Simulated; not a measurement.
# Rb2CrCl4, PBE +U: a self-consistent calculation at fixed positions

Program: an electronic-structure code (development build), plane waves with its own PAW datasets. The cell is strained, with displaced atoms. It was generated, and needn't be a real material.

## Input

Lengths are in Å, energies in eV and positions fractional. Keys for the starting density, mixing and convergence are left out.

```yaml
crystal:
  lattice:
    - [-0.010973, 5.135515, -0.011698]
    - [5.142249, -0.010973, 0.016086]
    - [2.540972, 2.580209, -7.938104]
  atoms:
    - { symbol: Rb, position: [0.372586, 0.352517, 0.277088] }
    - { symbol: Rb, position: [0.622301, 0.640782, 0.724206] }
    - { symbol: Cr, position: [0.996452, 0.004837, 0.005058], spin: 3.0 }
    - { symbol: Cl, position: [0.63562, 0.144514, 0.700136] }
    - { symbol: Cl, position: [0.140874, 0.649668, 0.693053] }
    - { symbol: Cl, position: [0.348072, 0.856512, 0.2961] }
    - { symbol: Cl, position: [0.851653, 0.33683, 0.303013] }
kpoints:
  mp_grid: { grid: [4, 4, 3], shift: [0.0, 0.0, 0.0] }
magnetization:
  spin_polarized: true
scf:
  occupations: { method: fermi_dirac }
hamiltonian:
  pseudopotentials: { kind: paw }
  xc: pbe
  hubbard:
    projectors: all-electron-ortho-atomic
    sites:
      - { species: Cr, l: d, u_eff: 3.69 }
      - { species: Cl, l: p, u_eff: 0.0 }
    v: [{ species: [Cr, Cl], l: [d, p], v: 1.59, r_cut: 4.094 }]
basis:
  ecutwfc: 420
```

## Result

- Free energy: -14230.6107 eV per cell, -2032.9444 eV per atom (its zero depends on the PAW datasets)
- Energy extrapolated to zero smearing: -14230.5318 eV per cell
- Valence electrons: 60
- k-points at the start of the run: 26
- Spin: collinear
- Total spin moment of the cell: about 4.6 μB

Electrons near each atom are the smooth valence density's integral over a sphere (radii in Å: Rb 1.40, Cr 1.40, Cl 1.28). The spheres may overlap, only waves up to 11 Å⁻¹ are summed, and the values aren't ionic charges. The spin moments are the program's own, from other spheres that don't overlap.

| Atom | Electrons | Spin moment, μB |
|---|---|---|
| Rb 1 | 7.73 | -0.03 |
| Rb 2 | 7.72 | -0.02 |
| Cr 3 | 12.61 | 4.66 |
| Cl 4 | 6.23 | -0.07 |
| Cl 5 | 6.23 | -0.06 |
| Cl 6 | 6.23 | -0.07 |
| Cl 7 | 6.23 | -0.07 |

Long-wave Fourier components of the smooth valence density, as its integral over the cell times exp(-iG·r), in electrons:

| h k l | d, Å | Re | Im |
|---|---|---|---|
| 0 0 1 | 7.940 | 2.07 | -0.49 |
| 0 1 0 | 4.901 | 4.47 | -0.81 |
| 1 0 1 | 4.893 | 3.91 | -0.38 |
| 0 1 1 | 4.883 | 2.74 | -1.18 |
| 1 0 0 | 4.880 | 2.58 | -0.08 |
| 0 0 2 | 3.970 | -15.4 | -0.99 |
| 0 1 -1 | 3.700 | 20.1 | 0.63 |
| 1 0 2 | 3.694 | 19.7 | -0.15 |
| 1 0 -1 | 3.678 | 18.8 | 0.97 |
| 0 1 2 | 3.677 | 19.3 | -0.48 |
| 1 -1 0 | 3.641 | 2.84 | 0.19 |
| 1 1 1 | 3.626 | 2.95 | -1.31 |
| 1 -1 1 | 3.320 | 13.0 | 0.37 |
| 1 -1 -1 | 3.300 | 13.9 | 0.88 |

This state isn't known to be the ground state.
